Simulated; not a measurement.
# Bi4Sb4Rh4, r2SCAN: a self-consistent calculation at fixed positions

Program: an electronic-structure code (development build), plane waves with its own PAW datasets. The cell is a known structure type with other elements put in, then strained and with its atoms displaced. It was generated, and needn't be a real material.

## Input

Lengths are in Å, energies in eV and positions fractional. Keys for the starting density, mixing and convergence are left out.

```yaml
crystal:
  lattice:
    - [7.124085, 0.010466, 0.034179]
    - [0.006264, 4.236379, -0.005839]
    - [0.041997, -0.011988, 8.747189]
  atoms:
    - { symbol: Bi, position: [0.047074, 0.263578, 0.835217] }
    - { symbol: Bi, position: [0.444784, 0.781813, 0.345786] }
    - { symbol: Bi, position: [0.521442, 0.242985, 0.676132] }
    - { symbol: Bi, position: [0.949713, 0.727003, 0.169823] }
    - { symbol: Sb, position: [0.140028, 0.235582, 0.442722] }
    - { symbol: Sb, position: [0.346071, 0.739777, 0.933421] }
    - { symbol: Sb, position: [0.629512, 0.258715, 0.057672] }
    - { symbol: Sb, position: [0.849766, 0.746305, 0.565926] }
    - { symbol: Rh, position: [0.74898, 0.234646, 0.37806] }
    - { symbol: Rh, position: [0.752842, 0.764962, 0.867867] }
    - { symbol: Rh, position: [0.238627, 0.246009, 0.124836] }
    - { symbol: Rh, position: [0.238137, 0.723861, 0.630503] }
kpoints:
  mp_grid: { grid: [3, 4, 2], shift: [0.5, 0.0, 0.0] }
magnetization:
  spin_polarized: false
scf:
  occupations: { method: fermi_dirac, width: 0.0308 }
  lower_state_search: "off"
hamiltonian:
  pseudopotentials: { kind: paw }
  xc: r2scan
basis:
  ecutwfc: 500
```

## Result

- Free energy: -101302.5771 eV per cell, -8441.8814 eV per atom (its zero depends on the PAW datasets)
- Energy extrapolated to zero smearing: -101302.5638 eV per cell
- Valence electrons: 188
- k-points at the start of the run: 14
- Spin: not polarised

Electrons near each atom are the smooth valence density's integral over a sphere (radii in Å: Bi 1.40, Sb 1.40, Rh 1.40). The spheres may overlap, only waves up to 11 Å⁻¹ are summed, and the values aren't ionic charges.

| Atom | Electrons |
|---|---|
| Bi 1 | 12.83 |
| Bi 2 | 12.80 |
| Bi 3 | 12.79 |
| Bi 4 | 12.79 |
| Sb 5 | 13.14 |
| Sb 6 | 13.14 |
| Sb 7 | 13.09 |
| Sb 8 | 13.13 |
| Rh 9 | 16.21 |
| Rh 10 | 16.23 |
| Rh 11 | 16.25 |
| Rh 12 | 16.33 |

Long-wave Fourier components of the smooth valence density, as its integral over the cell times exp(-iG·r), in electrons:

| h k l | d, Å | Re | Im |
|---|---|---|---|
| 0 0 1 | 8.747 | -0.64 | 3.27 |
| 1 0 0 | 7.124 | 1.73 | -3.11 |
| 1 0 1 | 5.550 | -4.03 | -1.43 |
| 1 0 -1 | 5.498 | -6.24 | 0.21 |
| 0 0 2 | 4.373 | 9.50 | 1.74 |
| 0 1 0 | 4.236 | 0.26 | -0.40 |
| 0 1 -1 | 3.817 | 16.0 | 1.62 |
| 0 1 1 | 3.809 | -21.3 | -4.22 |
| 1 0 2 | 3.743 | -18.9 | -1.99 |
| 1 0 -2 | 3.711 | 17.6 | 1.86 |
| 1 1 0 | 3.646 | -4.84 | 4.11 |
| 1 -1 0 | 3.636 | -1.43 | 0.99 |
| 2 0 0 | 3.562 | -26.5 | -0.45 |
| 1 1 1 | 3.368 | -13.3 | 0.70 |

This state isn't known to be the ground state.
